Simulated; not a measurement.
# NaLa2ReO6, r2SCAN: a self-consistent calculation at fixed positions

Program: an electronic-structure code (development build), plane waves with its own PAW datasets. The cell is a known structure type with other elements put in, at an estimated volume. It was generated, and needn't be a real material.

## Input

Lengths are in Å, energies in eV and positions fractional. Keys for the starting density, mixing and convergence are left out.

```yaml
crystal:
  lattice:
    - [0.0, 3.993639, 3.993639]
    - [3.993639, 0.0, 3.993639]
    - [3.993639, 3.993639, 0.0]
  atoms:
    - { symbol: Na, position: [0.5, 0.5, 0.5] }
    - { symbol: La, position: [0.25, 0.25, 0.25] }
    - { symbol: La, position: [0.75, 0.75, 0.75] }
    - { symbol: Re, position: [0.0, 0.0, 0.0] }
    - { symbol: O, position: [0.776, 0.224, 0.224] }
    - { symbol: O, position: [0.224, 0.776, 0.224] }
    - { symbol: O, position: [0.224, 0.776, 0.776] }
    - { symbol: O, position: [0.776, 0.224, 0.776] }
    - { symbol: O, position: [0.224, 0.224, 0.776] }
    - { symbol: O, position: [0.776, 0.776, 0.224] }
kpoints:
  mp_grid: { grid: [4, 4, 4], shift: [0.0, 0.0, 0.0] }
magnetization:
  spin_polarized: false
scf:
  occupations: { method: methfessel_paxton, width: 0.1086 }
  lower_state_search: "off"
hamiltonian:
  pseudopotentials: { kind: paw }
  xc: r2scan
basis:
  ecutwfc: 500
```

## Result

- Free energy: -28318.4207 eV per cell, -2831.8421 eV per atom (its zero depends on the PAW datasets)
- Energy extrapolated to zero smearing: -28318.4171 eV per cell
- Valence electrons: 82
- k-points at the start of the run: 8
- Spin: not polarised

Electrons near each atom are the smooth valence density's integral over a sphere (radii in Å: Na 1.40, La 1.40, Re 1.40, O 0.95). The spheres may overlap, only waves up to 11 Å⁻¹ are summed, and the values aren't ionic charges.

| Atom | Electrons |
|---|---|
| Na 1 | 8.88 |
| La 2 | 8.06 |
| La 3 | 8.06 |
| Re 4 | 16.55 |
| O 5 | 5.87 |
| O 6 | 5.87 |
| O 7 | 5.87 |
| O 8 | 5.87 |
| O 9 | 5.87 |
| O 10 | 5.87 |

Long-wave Fourier components of the smooth valence density, as its integral over the cell times exp(-iG·r), in electrons:

| h k l | d, Å | Re | Im |
|---|---|---|---|
| 0 1 0 | 4.612 | 8.61 | 0.00 |
| 1 0 0 | 4.612 | 8.61 | 0.00 |
| 0 0 1 | 4.612 | 8.61 | 0.00 |
| 1 1 1 | 4.612 | 8.61 | 0.00 |
| 1 1 0 | 3.994 | 16.9 | 0.00 |
| 0 1 1 | 3.994 | 16.9 | 0.00 |
| 1 0 1 | 3.994 | 16.9 | 0.00 |
| 1 2 1 | 2.824 | 13.4 | 0.00 |
| 1 -1 0 | 2.824 | 13.4 | 0.00 |
| 2 1 1 | 2.824 | 13.4 | 0.00 |
| 0 1 -1 | 2.824 | 13.4 | 0.00 |
| 1 0 -1 | 2.824 | 13.4 | 0.00 |
| 1 1 2 | 2.824 | 13.4 | 0.00 |
| 1 2 0 | 2.408 | -0.92 | 0.00 |

This state isn't known to be the ground state.
